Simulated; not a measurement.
# Cl7Hg2Cs3, r2SCAN: a self-consistent calculation at fixed positions

Program: an electronic-structure code (development build), plane waves with its own PAW datasets. The cell is a known structure type with other elements put in, at an estimated volume. It was generated, and needn't be a real material.

## Input

Lengths are in Å, energies in eV and positions fractional. Keys for the starting density, mixing and convergence are left out.

```yaml
crystal:
  lattice:
    - [0.0, 5.113633, 0.0]
    - [5.113633, 0.0, 0.0]
    - [2.556817, 2.556817, -13.315699]
  atoms:
    - { symbol: Cl, position: [0.5, 0.5, 0.0] }
    - { symbol: Cl, position: [0.6002, 0.1002, 0.7996] }
    - { symbol: Cl, position: [0.1002, 0.6002, 0.7996] }
    - { symbol: Cl, position: [0.3998, 0.8998, 0.2004] }
    - { symbol: Cl, position: [0.8998, 0.3998, 0.2004] }
    - { symbol: Hg, position: [0.4021, 0.4021, 0.1958] }
    - { symbol: Hg, position: [0.5979, 0.5979, 0.8042] }
    - { symbol: Cs, position: [0.1899, 0.1899, 0.6202] }
    - { symbol: Cs, position: [0.8101, 0.8101, 0.3798] }
    - { symbol: Cl, position: [0.3091, 0.3091, 0.3818] }
    - { symbol: Cl, position: [0.6909, 0.6909, 0.6182] }
    - { symbol: Cs, position: [0.0, 0.0, 0.0] }
kpoints:
  mp_grid: { grid: [4, 4, 2], shift: [0.5, 0.5, 0.5] }
magnetization:
  spin_polarized: false
scf:
  occupations: { method: fermi_dirac, width: 0.0104 }
  lower_state_search: "off"
hamiltonian:
  pseudopotentials: { kind: paw }
  xc: r2scan
basis:
  ecutwfc: 500
```

## Result

- Free energy: -52316.1219 eV per cell, -4359.6768 eV per atom (its zero depends on the PAW datasets)
- Energy extrapolated to zero smearing: -52316.1219 eV per cell
- Valence electrons: 116
- k-points at the start of the run: 10
- Spin: not polarised

Electrons near each atom are the smooth valence density's integral over a sphere (radii in Å: Cl 1.28, Hg 1.40, Cs 1.40). The spheres may overlap, only waves up to 11 Å⁻¹ are summed, and the values aren't ionic charges.

| Atom | Electrons |
|---|---|
| Cl 1 | 6.25 |
| Cl 2 | 6.29 |
| Cl 3 | 6.29 |
| Cl 4 | 6.29 |
| Cl 5 | 6.29 |
| Hg 6 | 18.58 |
| Hg 7 | 18.58 |
| Cs 8 | 6.70 |
| Cs 9 | 6.70 |
| Cl 10 | 6.27 |
| Cl 11 | 6.27 |
| Cs 12 | 6.68 |

Long-wave Fourier components of the smooth valence density, as its integral over the cell times exp(-iG·r), in electrons:

| h k l | d, Å | Re | Im |
|---|---|---|---|
| 0 0 1 | 13.316 | 14.3 | 0.00 |
| 0 0 2 | 6.658 | -32.8 | 0.00 |
| 0 1 0 | 5.022 | -26.4 | 0.00 |
| 0 1 1 | 5.022 | -26.4 | 0.00 |
| 1 0 0 | 5.022 | -26.4 | 0.00 |
| 1 0 1 | 5.022 | -26.4 | 0.00 |
| 0 0 3 | 4.439 | -20.0 | 0.00 |
| 0 1 2 | 4.431 | 8.45 | 0.00 |
| 0 1 -1 | 4.431 | 8.45 | 0.00 |
| 1 0 2 | 4.431 | 8.45 | 0.00 |
| 1 0 -1 | 4.431 | 8.45 | 0.00 |
| 0 1 3 | 3.689 | 27.6 | 0.00 |
| 0 1 -2 | 3.689 | 27.6 | 0.00 |
| 1 0 3 | 3.689 | 27.6 | 0.00 |

This state isn't known to be the ground state.
